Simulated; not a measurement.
# Cu2Al2O4, PBE +U with spin-orbit coupling: a self-consistent calculation at fixed positions

Program: an electronic-structure code (development build), plane waves with its own PAW datasets. The cell is strained, with displaced atoms. It was generated, and needn't be a real material.

## Input

Lengths are in Å, energies in eV and positions fractional. Keys for the starting density, mixing and convergence are left out.

```yaml
crystal:
  lattice:
    - [1.444913, 2.445849, 0.000993]
    - [-1.405125, 2.422877, -0.000628]
    - [0.006405, 0.000833, 10.923713]
  atoms:
    - { symbol: Cu, position: [0.332861, 0.337659, 0.250643], spin: 1, spin_axis: [0.00059, 8.0e-05, 1.0] }
    - { symbol: Cu, position: [0.656911, 0.670876, 0.738652], spin: 1, spin_axis: [0.00059, 8.0e-05, 1.0] }
    - { symbol: Al, position: [0.034786, 0.979956, 0.996143] }
    - { symbol: Al, position: [0.008952, 0.988763, 0.49981] }
    - { symbol: O, position: [0.327295, 0.342058, 0.087126] }
    - { symbol: O, position: [0.599213, 0.64673, 0.584702] }
    - { symbol: O, position: [0.302071, 0.338097, 0.414093] }
    - { symbol: O, position: [0.690423, 0.66025, 0.902543] }
kpoints:
  mp_grid: { grid: [7, 7, 2], shift: [0.0, 0.5, 0.5] }
magnetization:
  noncollinear: true
  spin_orbit: true
scf:
  occupations: { method: cold, width: 0.2746 }
hamiltonian:
  pseudopotentials: { kind: paw_fr }
  xc: pbe
  hubbard:
    projectors: all-electron-ortho-atomic
    sites: [{ species: Cu, l: d, u: 5.59, j: 0.76 }]
basis:
  ecutwfc: 420
```

## Result

- Free energy: -16599.9879 eV per cell, -2074.9985 eV per atom (its zero depends on the PAW datasets)
- Energy extrapolated to zero smearing: -16599.9879 eV per cell
- Valence electrons: 68
- k-points at the start of the run: 98
- Spin: spinor wavefunctions, with every site's spin moment under 0.01 μB

Electrons near each atom are the smooth valence density's integral over a sphere (radii in Å: Cu 1.40, Al 1.40, O 0.95). The spheres may overlap, only waves up to 11 Å⁻¹ are summed, and the values aren't ionic charges.

| Atom | Electrons |
|---|---|
| Cu 1 | 19.32 |
| Cu 2 | 19.61 |
| Al 3 | 3.89 |
| Al 4 | 4.47 |
| O 5 | 5.90 |
| O 6 | 6.01 |
| O 7 | 5.94 |
| O 8 | 5.88 |

Eigenvalues of the Hubbard occupation matrices (spin and orbital together):

- Cu 1 3d: 0.88 0.89 0.99 0.99 0.99 0.99 1.00 1.00 1.00 1.00
- Cu 2 3d: 0.88 0.88 0.99 0.99 1.00 1.00 1.00 1.00 1.00 1.00

Long-wave Fourier components of the smooth valence density, as the integral over the cell of the density times exp(-iG·r), in electrons:

| h k l | d, Å | Re | Im |
|---|---|---|---|
| 0 0 1 | 10.924 | -1.67 | 0.30 |
| 0 0 2 | 5.462 | -21.3 | -1.89 |
| 0 0 3 | 3.641 | 2.22 | 0.25 |
| 0 0 4 | 2.731 | 17.8 | 2.95 |
| 1 0 0 | 2.477 | -21.3 | -1.77 |
| 0 1 0 | 2.442 | -21.4 | 0.21 |
| 1 1 0 | 2.434 | -18.6 | -0.72 |
| 1 0 1 | 2.416 | -27.2 | -1.05 |
| 1 0 -1 | 2.415 | 30.5 | 2.00 |
| 0 1 -1 | 2.384 | 29.6 | -1.09 |
| 0 1 1 | 2.383 | -28.2 | -0.29 |
| 1 1 1 | 2.376 | 28.5 | 2.96 |
| 1 1 -1 | 2.376 | -30.4 | 0.76 |
| 1 0 2 | 2.257 | 10.3 | 2.30 |

This state isn't known to be the ground state.
